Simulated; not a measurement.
# CeNaRb2F6, PBE +U: a self-consistent calculation at fixed positions

Program: an electronic-structure code (development build), plane waves with its own PAW datasets. The cell is a known structure type with other elements put in, at an estimated volume. It was generated, and needn't be a real material.

## Input

Lengths are in Å, energies in eV and positions fractional. Keys for the starting density, mixing and convergence are left out.

```yaml
crystal:
  lattice:
    - [0.0, 4.65821061, 4.65821061]
    - [4.65821061, 0.0, 4.65821061]
    - [4.65821061, 4.65821061, 0.0]
  atoms:
    - { symbol: Ce, position: [0.0, 0.0, 0.0], spin: 1.0 }
    - { symbol: Na, position: [0.5, 0.5, 0.5] }
    - { symbol: Rb, position: [0.25, 0.25, 0.25] }
    - { symbol: Rb, position: [0.75, 0.75, 0.75] }
    - { symbol: F, position: [0.747949287, 0.252050713, 0.252050713] }
    - { symbol: F, position: [0.252050713, 0.747949287, 0.747949287] }
    - { symbol: F, position: [0.252050713, 0.747949287, 0.252050713] }
    - { symbol: F, position: [0.747949287, 0.252050713, 0.747949287] }
    - { symbol: F, position: [0.252050713, 0.252050713, 0.747949287] }
    - { symbol: F, position: [0.747949287, 0.747949287, 0.252050713] }
kpoints:
  mp_grid: { grid: [4, 4, 4], shift: [0.0, 0.0, 0.0] }
magnetization:
  spin_polarized: true
scf:
  occupations: { method: gaussian, width: 0.0587 }
hamiltonian:
  pseudopotentials: { kind: paw }
  xc: pbe
  hubbard:
    sites: [{ species: Ce, l: f, u_eff: 2.8 }]
    projectors: all-electron-ortho-atomic
basis:
  ecutwfc: 420
```

## Result

- Free energy: -19462.0797 eV per cell, -1946.2080 eV per atom (its zero depends on the PAW datasets)
- Energy extrapolated to zero smearing: -19462.0797 eV per cell
- Valence electrons: 81
- k-points at the start of the run: 8
- Spin: collinear
- Total spin moment of the cell: about 1.0 μB

Electrons near each atom are the smooth valence density's integral over a sphere (radii in Å: Ce 1.40, Na 1.40, Rb 1.40, F 0.96). The spheres may overlap, only waves up to 11 Å⁻¹ are summed, and the values aren't ionic charges. The spin moments are the program's own, from other spheres that don't overlap.

| Atom | Electrons | Spin moment, μB |
|---|---|---|
| Ce 1 | 9.31 | 0.93 |
| Na 2 | 8.40 | 0.00 |
| Rb 3 | 7.42 | 0.00 |
| Rb 4 | 7.42 | 0.00 |
| F 5 | 6.69 | 0.00 |
| F 6 | 6.69 | 0.00 |
| F 7 | 6.69 | 0.00 |
| F 8 | 6.69 | 0.00 |
| F 9 | 6.69 | 0.00 |
| F 10 | 6.69 | 0.00 |

Eigenvalues of the Hubbard occupation matrices (spin up; spin down):

- Ce 1 4f: 0.01 0.01 0.01 0.03 0.03 0.03 1.00; 0.00 0.01 0.01 0.01 0.02 0.02 0.02

Long-wave Fourier components of the smooth valence density, as its integral over the cell times exp(-iG·r), in electrons:

| h k l | d, Å | Re | Im |
|---|---|---|---|
| 0 0 1 | 5.379 | -0.05 | 0.00 |
| 0 1 0 | 5.379 | -0.05 | 0.00 |
| 1 0 0 | 5.379 | -0.05 | 0.00 |
| 1 1 1 | 5.379 | -0.05 | 0.00 |
| 0 1 1 | 4.658 | 15.9 | 0.00 |
| 1 0 1 | 4.658 | 15.9 | 0.00 |
| 1 1 0 | 4.658 | 15.9 | 0.00 |
| 1 2 1 | 3.294 | 9.94 | 0.00 |
| 2 1 1 | 3.294 | 9.94 | 0.00 |
| 0 1 -1 | 3.294 | 9.94 | 0.00 |
| 1 0 -1 | 3.294 | 9.94 | 0.00 |
| 1 1 2 | 3.294 | 9.94 | 0.00 |
| 1 -1 0 | 3.294 | 9.94 | 0.00 |
| 0 1 2 | 2.809 | -2.17 | 0.00 |

This state isn't known to be the ground state. An open f shell has many self-consistent states, and a run often ends in a higher one.
